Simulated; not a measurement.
# La6In5Mg6, a composed functional: a self-consistent calculation at fixed positions

Program: an electronic-structure code (development build), plane waves with its own PAW datasets. The cell is a crystal's, with a point defect. It was generated, and needn't be a real material.

## Input

Lengths are in Å, energies in eV and positions fractional. Keys for the starting density, mixing and convergence are left out.

```yaml
crystal:
  lattice:
    - [3.847625, 6.630516, 0.015126]
    - [-3.990725, 6.713135, -0.048114]
    - [0.078134, -0.023531, 9.253401]
  atoms:
    - { symbol: La, position: [0.564365, 0.443766, 0.013602] }
    - { symbol: La, position: [0.54953, 0.403015, 0.501811] }
    - { symbol: La, position: [0.424469, 0.005121, 0.976076] }
    - { symbol: La, position: [0.472139, 0.984777, 0.503576] }
    - { symbol: La, position: [0.960552, 0.586876, 0.970371] }
    - { symbol: La, position: [0.985801, 0.558106, 0.471586] }
    - { symbol: In, position: [0.003683, 0.988768, 0.99067] }
    - { symbol: In, position: [0.96944, 0.029505, 0.501128] }
    - { symbol: Mg, position: [0.231862, 0.757494, 0.244321] }
    - { symbol: Mg, position: [0.236855, 0.762538, 0.775401] }
    - { symbol: Mg, position: [0.778453, 0.997329, 0.260205] }
    - { symbol: Mg, position: [0.771662, 0.981423, 0.756165] }
    - { symbol: Mg, position: [0.003509, 0.245151, 0.253544] }
    - { symbol: Mg, position: [0.973706, 0.248296, 0.743046] }
    - { symbol: In, position: [0.317441, 0.320254, 0.262095] }
    - { symbol: In, position: [0.330758, 0.345687, 0.759114] }
    - { symbol: In, position: [0.633155, 0.709438, 0.272418] }
kpoints:
  mp_grid: { grid: [3, 3, 2], shift: [0.5, 0.5, 0.0] }
magnetization:
  spin_polarized: false
scf:
  occupations: { method: fermi_dirac, width: 0.0292 }
  lower_state_search: "off"
hamiltonian:
  pseudopotentials: { kind: paw }
  xc: { exchange: r2scan, correlation: pbe }
basis:
  ecutwfc: 500
```

## Result

- Free energy: -77204.0368 eV per cell, -4541.4139 eV per atom (its zero depends on the PAW datasets)
- Energy extrapolated to zero smearing: -77204.0196 eV per cell
- Valence electrons: 191
- k-points at the start of the run: 10
- Spin: not polarised

Electrons near each atom are the smooth valence density's integral over a sphere (radii in Å: La 1.40, In 1.40, Mg 1.40). The spheres may overlap, only waves up to 11 Å⁻¹ are summed, and the values aren't ionic charges.

| Atom | Electrons |
|---|---|
| La 1 | 8.16 |
| La 2 | 8.22 |
| La 3 | 8.17 |
| La 4 | 8.23 |
| La 5 | 8.17 |
| La 6 | 8.22 |
| In 7 | 11.62 |
| In 8 | 11.59 |
| Mg 9 | 8.89 |
| Mg 10 | 8.94 |
| Mg 11 | 8.97 |
| Mg 12 | 8.98 |
| Mg 13 | 8.94 |
| Mg 14 | 8.90 |
| In 15 | 11.68 |
| In 16 | 11.66 |
| In 17 | 11.71 |

Long-wave Fourier components of the smooth valence density, as its integral over the cell times exp(-iG·r), in electrons:

| h k l | d, Å | Re | Im |
|---|---|---|---|
| 0 0 1 | 9.252 | -1.16 | -10.3 |
| 0 1 0 | 6.820 | 14.6 | -8.78 |
| 1 0 0 | 6.695 | 12.0 | -5.43 |
| 1 1 0 | 6.671 | 9.64 | 11.8 |
| 0 1 -1 | 5.534 | -8.30 | 1.93 |
| 1 0 1 | 5.454 | 8.01 | 0.10 |
| 0 1 1 | 5.447 | 8.41 | 9.75 |
| 1 1 -1 | 5.423 | 13.2 | -8.80 |
| 1 1 1 | 5.399 | -6.20 | 5.43 |
| 1 0 -1 | 5.394 | -4.65 | -11.2 |
| 0 0 2 | 4.626 | -20.0 | 15.4 |
| 1 -1 0 | 3.918 | 19.7 | 18.2 |
| 1 2 0 | 3.903 | 19.5 | 9.10 |
| 0 1 -2 | 3.859 | 9.33 | 5.47 |

This state isn't known to be the ground state.
